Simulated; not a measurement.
# NiCa7F16, PBE: a self-consistent calculation at fixed positions

Program: an electronic-structure code (development build), plane waves with its own PAW datasets. The cell is a crystal's, with a point defect. It was generated, and needn't be a real material.

## Input

Lengths are in Å, energies in eV and positions fractional. Keys for the starting density, mixing and convergence are left out.

```yaml
crystal:
  lattice:
    - [0.0, 5.45058772, 5.45058772]
    - [5.45058772, 0.0, 5.45058772]
    - [5.45058772, 5.45058772, 0.0]
  atoms:
    - { symbol: Ni, position: [0.0, 0.0, 0.0], spin: 3.0 }
    - { symbol: Ca, position: [0.0, 0.0, 0.5] }
    - { symbol: Ca, position: [0.0, 0.5, 0.0] }
    - { symbol: Ca, position: [0.0, 0.5, 0.5] }
    - { symbol: Ca, position: [0.5, 0.0, 0.0] }
    - { symbol: Ca, position: [0.5, 0.0, 0.5] }
    - { symbol: Ca, position: [0.5, 0.5, 0.0] }
    - { symbol: Ca, position: [0.5, 0.5, 0.5] }
    - { symbol: F, position: [0.125, 0.125, 0.125] }
    - { symbol: F, position: [0.125, 0.125, 0.625] }
    - { symbol: F, position: [0.125, 0.625, 0.125] }
    - { symbol: F, position: [0.125, 0.625, 0.625] }
    - { symbol: F, position: [0.625, 0.125, 0.125] }
    - { symbol: F, position: [0.625, 0.125, 0.625] }
    - { symbol: F, position: [0.625, 0.625, 0.125] }
    - { symbol: F, position: [0.625, 0.625, 0.625] }
    - { symbol: F, position: [0.375, 0.375, 0.375] }
    - { symbol: F, position: [0.375, 0.375, 0.875] }
    - { symbol: F, position: [0.375, 0.875, 0.375] }
    - { symbol: F, position: [0.375, 0.875, 0.875] }
    - { symbol: F, position: [0.875, 0.375, 0.375] }
    - { symbol: F, position: [0.875, 0.375, 0.875] }
    - { symbol: F, position: [0.875, 0.875, 0.375] }
    - { symbol: F, position: [0.875, 0.875, 0.875] }
kpoints:
  mp_grid: { grid: [3, 3, 3], shift: [0.0, 0.0, 0.0] }
magnetization:
  spin_polarized: true
scf:
  occupations: { method: fermi_dirac, width: 0.0334 }
hamiltonian:
  pseudopotentials: { kind: paw }
  xc: pbe
basis:
  ecutwfc: 420
total_charge: 1
```

## Result

- Free energy: -31537.1727 eV per cell, -1314.0489 eV per atom (its zero depends on the PAW datasets)
- Energy extrapolated to zero smearing: -31537.1726 eV per cell
- Valence electrons: 199
- k-points at the start of the run: 4
- Spin: collinear
- Total spin moment of the cell: about 3.0 μB

Electrons near each atom are the smooth valence density's integral over a sphere (radii in Å: Ni 1.38, Ca 1.40, F 0.96). The spheres may overlap, only waves up to 11 Å⁻¹ are summed, and the values aren't ionic charges. The spin moments are the program's own, from other spheres that don't overlap.

| Atom | Electrons | Spin moment, μB |
|---|---|---|
| Ni 1 | 16.47 | 1.93 |
| Ca 2 | 8.51 | 0.00 |
| Ca 3 | 8.51 | 0.00 |
| Ca 4 | 8.51 | 0.00 |
| Ca 5 | 8.51 | 0.00 |
| Ca 6 | 8.51 | 0.00 |
| Ca 7 | 8.51 | 0.00 |
| Ca 8 | 8.53 | 0.00 |
| F 9 | 6.67 | 0.11 |
| F 10 | 6.67 | 0.11 |
| F 11 | 6.67 | 0.11 |
| F 12 | 6.73 | 0.02 |
| F 13 | 6.67 | 0.11 |
| F 14 | 6.73 | 0.02 |
| F 15 | 6.73 | 0.02 |
| F 16 | 6.73 | 0.02 |
| F 17 | 6.73 | 0.02 |
| F 18 | 6.73 | 0.02 |
| F 19 | 6.73 | 0.02 |
| F 20 | 6.67 | 0.11 |
| F 21 | 6.73 | 0.02 |
| F 22 | 6.67 | 0.11 |
| F 23 | 6.67 | 0.11 |
| F 24 | 6.67 | 0.11 |

Long-wave Fourier components of the smooth valence density, as its integral over the cell times exp(-iG·r), in electrons:

| h k l | d, Å | Re | Im |
|---|---|---|---|
| 0 1 0 | 6.294 | 7.91 | 0.00 |
| 1 0 0 | 6.294 | 7.91 | 0.00 |
| 1 1 1 | 6.294 | 7.91 | 0.00 |
| 0 0 1 | 6.294 | 7.91 | 0.00 |
| 0 1 1 | 5.451 | 8.04 | 0.00 |
| 1 0 1 | 5.451 | 8.04 | 0.00 |
| 1 1 0 | 5.451 | 8.04 | 0.00 |
| 1 1 2 | 3.854 | 7.80 | 0.00 |
| 1 2 1 | 3.854 | 7.80 | 0.00 |
| 1 -1 0 | 3.854 | 7.80 | 0.00 |
| 2 1 1 | 3.854 | 7.80 | 0.00 |
| 0 1 -1 | 3.854 | 7.80 | 0.00 |
| 1 0 -1 | 3.854 | 7.80 | 0.00 |
| 1 2 2 | 3.287 | 7.84 | 0.00 |

This state isn't known to be the ground state.
